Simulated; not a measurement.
# Fe2, LDA with spin-orbit coupling: a self-consistent calculation at fixed positions

Program: an electronic-structure code (development build), plane waves with its own PAW datasets. The cell is a known structure type with other elements put in, at an estimated volume. It was generated, and needn't be a real material.

## Input

Lengths are in Å, energies in eV and positions fractional. Keys for the starting density, mixing and convergence are left out.

```yaml
crystal:
  lattice:
    - [2.83555398, 0.0, 0.0]
    - [0.0, 2.83555398, 0.0]
    - [0.0, 0.0, 2.83555398]
  atoms:
    - { symbol: Fe, position: [0.0, 0.0, 0.0], spin: 3.18, spin_axis: [-0.76861, 0.33234, 0.54663] }
    - { symbol: Fe, position: [0.5, 0.5, 0.5], spin: 3.18, spin_axis: [0.63742, 0.47033, 0.61032] }
kpoints:
  mp_grid: { grid: [6, 6, 6], shift: [0.0, 0.0, 0.0] }
magnetization:
  noncollinear: true
  spin_orbit: true
scf:
  occupations: { method: fermi_dirac, width: 0.0948 }
hamiltonian:
  pseudopotentials: { kind: paw_fr }
  xc: lda
basis:
  ecutwfc: 420
```

## Result

The moments were held by a constraint that the input above leaves out: spin_locking {"lock_directions": true}.

- Free energy: -8839.7985 eV per cell, -4419.8992 eV per atom (its zero depends on the PAW datasets)
- Energy extrapolated to zero smearing: -8839.7461 eV per cell
- Valence electrons: 32
- k-points at the start of the run: 112
- Spin: spinor wavefunctions
- Total spin moment of the cell: about (-0.3, 1.6, 2.3) μB

Electrons near each atom are the smooth valence density's integral over a sphere (radii in Å: Fe 1.40). The spheres may overlap, only waves up to 11 Å⁻¹ are summed, and the values aren't ionic charges. The spin moments are the program's own, under a smooth weight round each atom that overlaps its neighbours', so an atom can show some of a neighbour's spin and they needn't add up to the total.

| Atom | Electrons | Spin moment (x, y, z), μB |
|---|---|---|
| Fe 1 | 16.01 | -1.44, 0.66, 1.08 |
| Fe 2 | 16.01 | 1.18, 0.92, 1.19 |

Long-wave Fourier components of the smooth valence density, as its integral over the cell times exp(-iG·r), in electrons:

| h k l | d, Å | Re | Im |
|---|---|---|---|
| 0 1 1 | 2.005 | 16.7 | 0.00 |
| 0 1 -1 | 2.005 | 16.7 | 0.00 |
| 1 0 1 | 2.005 | 16.7 | 0.00 |
| 1 0 -1 | 2.005 | 16.7 | 0.00 |
| 1 1 0 | 2.005 | 16.7 | 0.00 |
| 1 -1 0 | 2.005 | 16.7 | 0.00 |
| 0 0 2 | 1.418 | 10.8 | 0.00 |
| 0 2 0 | 1.418 | 10.8 | 0.00 |
| 2 0 0 | 1.418 | 10.8 | 0.00 |
| 1 1 2 | 1.158 | 7.30 | 0.00 |
| 1 1 -2 | 1.158 | 7.30 | 0.00 |
| 1 2 1 | 1.158 | 7.30 | 0.00 |
| 1 2 -1 | 1.158 | 7.30 | 0.00 |
| 1 -2 1 | 1.158 | 7.30 | 0.00 |
